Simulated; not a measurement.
# Te2OsSc6, PBE: a self-consistent calculation at fixed positions

Program: an electronic-structure code (development build), plane waves with its own PAW datasets. The cell is strained, with displaced atoms. It was generated, and needn't be a real material.

## Input

Lengths are in Å, energies in eV and positions fractional. Keys for the starting density, mixing and convergence are left out.

```yaml
crystal:
  lattice:
    - [7.612252, 0.137184, -0.066263]
    - [-3.687321, 6.740752, 0.027119]
    - [-0.03357, -0.003517, 3.909181]
  atoms:
    - { symbol: Te, position: [0.345911, 0.695597, 0.006264] }
    - { symbol: Te, position: [0.661829, 0.314433, 0.969657] }
    - { symbol: Os, position: [0.982689, 0.973855, 0.470051] }
    - { symbol: Sc, position: [0.627451, 0.003712, 0.531375] }
    - { symbol: Sc, position: [0.364212, 0.363044, 0.478263] }
    - { symbol: Sc, position: [0.03847, 0.630977, 0.493843] }
    - { symbol: Sc, position: [0.227705, 0.999623, 0.011639] }
    - { symbol: Sc, position: [0.75855, 0.763148, 0.022941] }
    - { symbol: Sc, position: [0.994623, 0.218185, 0.953827] }
kpoints:
  mp_grid: { grid: [3, 3, 5], shift: [0.0, 0.0, 0.5] }
magnetization:
  spin_polarized: false
scf:
  occupations: { method: fermi_dirac }
  lower_state_search: "off"
hamiltonian:
  pseudopotentials: { kind: paw }
  xc: pbe
basis:
  ecutwfc: 420
```

## Result

- Free energy: -38165.0131 eV per cell, -4240.5570 eV per atom (its zero depends on the PAW datasets)
- Energy extrapolated to zero smearing: -38164.8814 eV per cell
- Valence electrons: 114
- k-points at the start of the run: 23
- Spin: not polarised

Electrons near each atom are the smooth valence density's integral over a sphere (radii in Å: Te 1.40, Os 1.40, Sc 1.40). The spheres may overlap, only waves up to 11 Å⁻¹ are summed, and the values aren't ionic charges.

| Atom | Electrons |
|---|---|
| Te 1 | 14.28 |
| Te 2 | 14.22 |
| Os 3 | 15.06 |
| Sc 4 | 9.59 |
| Sc 5 | 9.45 |
| Sc 6 | 9.51 |
| Sc 7 | 9.80 |
| Sc 8 | 9.78 |
| Sc 9 | 9.72 |

Long-wave Fourier components of the smooth valence density, as its integral over the cell times exp(-iG·r), in electrons:

| h k l | d, Å | Re | Im |
|---|---|---|---|
| 0 1 0 | 6.806 | 13.1 | 2.38 |
| 1 0 0 | 6.744 | 6.64 | -0.32 |
| 1 -1 0 | 6.543 | 5.17 | 0.71 |
| 1 1 0 | 3.959 | 18.7 | 7.83 |
| 0 0 1 | 3.909 | 11.2 | 0.26 |
| 1 -2 0 | 3.838 | 18.5 | 4.49 |
| 2 -1 0 | 3.804 | 15.3 | -2.48 |
| 1 0 -1 | 3.405 | -7.57 | 2.71 |
| 0 2 0 | 3.403 | -6.65 | 2.37 |
| 0 1 -1 | 3.392 | -11.1 | -0.06 |
| 0 1 1 | 3.388 | -1.17 | -1.22 |
| 1 -1 -1 | 3.377 | -7.45 | 4.85 |
| 2 0 0 | 3.372 | -0.24 | -1.47 |
| 1 0 1 | 3.359 | -13.7 | -0.29 |

This state isn't known to be the ground state.
